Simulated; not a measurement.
# Th2As2, a composed functional: a self-consistent calculation at fixed positions

Program: an electronic-structure code (development build), plane waves with its own PAW datasets. The cell is disordered. It was generated, and needn't be a real material.

## Input

Lengths are in Å, energies in eV and positions fractional. Keys for the starting density, mixing and convergence are left out.

```yaml
crystal:
  lattice:
    - [4.620228, 1.360256, -0.249217]
    - [-0.201069, 4.81323, 0.652737]
    - [-0.437451, 0.004483, 4.908192]
  atoms:
    - { symbol: Th, position: [0.691141, 0.880243, 0.027097] }
    - { symbol: Th, position: [0.435513, 0.38818, 0.42673] }
    - { symbol: As, position: [0.093145, 0.897524, 0.624878] }
    - { symbol: As, position: [0.031689, 0.380428, 0.827364] }
kpoints:
  mp_grid: { grid: [4, 4, 4], shift: [0.0, 0.5, 0.0] }
magnetization:
  spin_polarized: false
scf:
  occupations: { method: fermi_dirac }
  lower_state_search: "off"
hamiltonian:
  pseudopotentials: { kind: paw }
  xc: { exchange: r2scan, correlation: pbesol }
basis:
  ecutwfc: 500
```

## Result

- Free energy: -36262.5532 eV per cell, -9065.6383 eV per atom (its zero depends on the PAW datasets)
- Energy extrapolated to zero smearing: -36262.4900 eV per cell
- Valence electrons: 54
- k-points at the start of the run: 32
- Spin: not polarised

Electrons near each atom are the smooth valence density's integral over a sphere (radii in Å: Th 1.40, As 1.40). The spheres may overlap, only waves up to 11 Å⁻¹ are summed, and the values aren't ionic charges.

| Atom | Electrons |
|---|---|
| Th 1 | 8.57 |
| Th 2 | 8.57 |
| As 3 | 14.21 |
| As 4 | 14.22 |

Long-wave Fourier components of the smooth valence density, as its integral over the cell times exp(-iG·r), in electrons:

| h k l | d, Å | Re | Im |
|---|---|---|---|
| 0 0 1 | 4.805 | -2.39 | 15.7 |
| 0 1 0 | 4.654 | 0.63 | -0.77 |
| 1 0 0 | 4.618 | 13.6 | -5.55 |
| 1 1 0 | 3.801 | -0.89 | 2.18 |
| 0 1 1 | 3.683 | -1.65 | -1.47 |
| 1 0 -1 | 3.665 | -5.24 | -8.71 |
| 0 1 -1 | 3.082 | -5.04 | -2.77 |
| 1 0 1 | 3.072 | 6.21 | 24.8 |
| 1 1 1 | 2.982 | -10.1 | -5.01 |
| 1 1 -1 | 2.981 | -21.8 | -3.60 |
| 1 -1 0 | 2.925 | 2.22 | 0.95 |
| 1 -1 -1 | 2.788 | -6.01 | 18.0 |
| 0 0 2 | 2.402 | -1.49 | -0.50 |
| 1 2 0 | 2.332 | 7.22 | 11.0 |

This state isn't known to be the ground state.
